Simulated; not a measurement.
# Nb2Rh2, r2SCAN with spin-orbit coupling: a self-consistent calculation at fixed positions

Program: an electronic-structure code (development build), plane waves with its own PAW datasets. The cell is strained, with displaced atoms. It was generated, and needn't be a real material.

## Input

Lengths are in Å, energies in eV and positions fractional. Keys for the starting density, mixing and convergence are left out.

```yaml
crystal:
  lattice:
    - [4.467369, 0.057081, 0.053414]
    - [0.035603, 2.691407, -0.027332]
    - [0.056943, -0.046716, 4.603789]
  atoms:
    - { symbol: Nb, position: [0.23327, 0.908941, 0.20344] }
    - { symbol: Nb, position: [0.742581, 0.062368, 0.754502] }
    - { symbol: Rh, position: [0.243294, 0.507636, 0.686889] }
    - { symbol: Rh, position: [0.786331, 0.543863, 0.342985] }
kpoints:
  mp_grid: { grid: [4, 7, 4], shift: [0.0, 0.0, 0.5] }
magnetization:
  noncollinear: true
  spin_orbit: true
scf:
  occupations: { method: fermi_dirac }
hamiltonian:
  pseudopotentials: { kind: paw_fr }
  xc: r2scan
basis:
  ecutwfc: 500
```

## Result

- Free energy: -21932.4961 eV per cell, -5483.1240 eV per atom (its zero depends on the PAW datasets)
- Energy extrapolated to zero smearing: -21932.4409 eV per cell
- Valence electrons: 60
- k-points at the start of the run: 56
- Spin: spinor wavefunctions, with every site's spin moment under 0.01 μB

Electrons near each atom are the smooth valence density's integral over a sphere (radii in Å: Nb 1.40, Rh 1.40). The spheres may overlap, only waves up to 11 Å⁻¹ are summed, and the values aren't ionic charges.

| Atom | Electrons |
|---|---|
| Nb 1 | 11.93 |
| Nb 2 | 12.08 |
| Rh 3 | 17.00 |
| Rh 4 | 17.22 |

Long-wave Fourier components of the smooth valence density, as its integral over the cell times exp(-iG·r), in electrons:

| h k l | d, Å | Re | Im |
|---|---|---|---|
| 0 0 1 | 4.602 | -9.92 | 1.64 |
| 1 0 0 | 4.465 | 4.23 | -0.32 |
| 1 0 1 | 3.245 | 3.92 | -6.51 |
| 1 0 -1 | 3.166 | -6.72 | -0.84 |
| 0 1 0 | 2.690 | -8.61 | 4.08 |
| 0 1 -1 | 2.344 | 2.95 | -0.30 |
| 1 1 0 | 2.332 | 0.71 | 1.81 |
| 0 1 1 | 2.302 | 14.4 | -1.09 |
| 0 0 2 | 2.301 | -17.7 | -0.66 |
| 1 -1 0 | 2.278 | -4.41 | 0.02 |
| 2 0 0 | 2.233 | -23.7 | 1.42 |
| 1 1 -1 | 2.084 | 21.0 | -1.96 |
| 1 1 1 | 2.076 | -15.6 | 1.75 |
| 1 -1 1 | 2.067 | -19.6 | -0.55 |

This state isn't known to be the ground state.
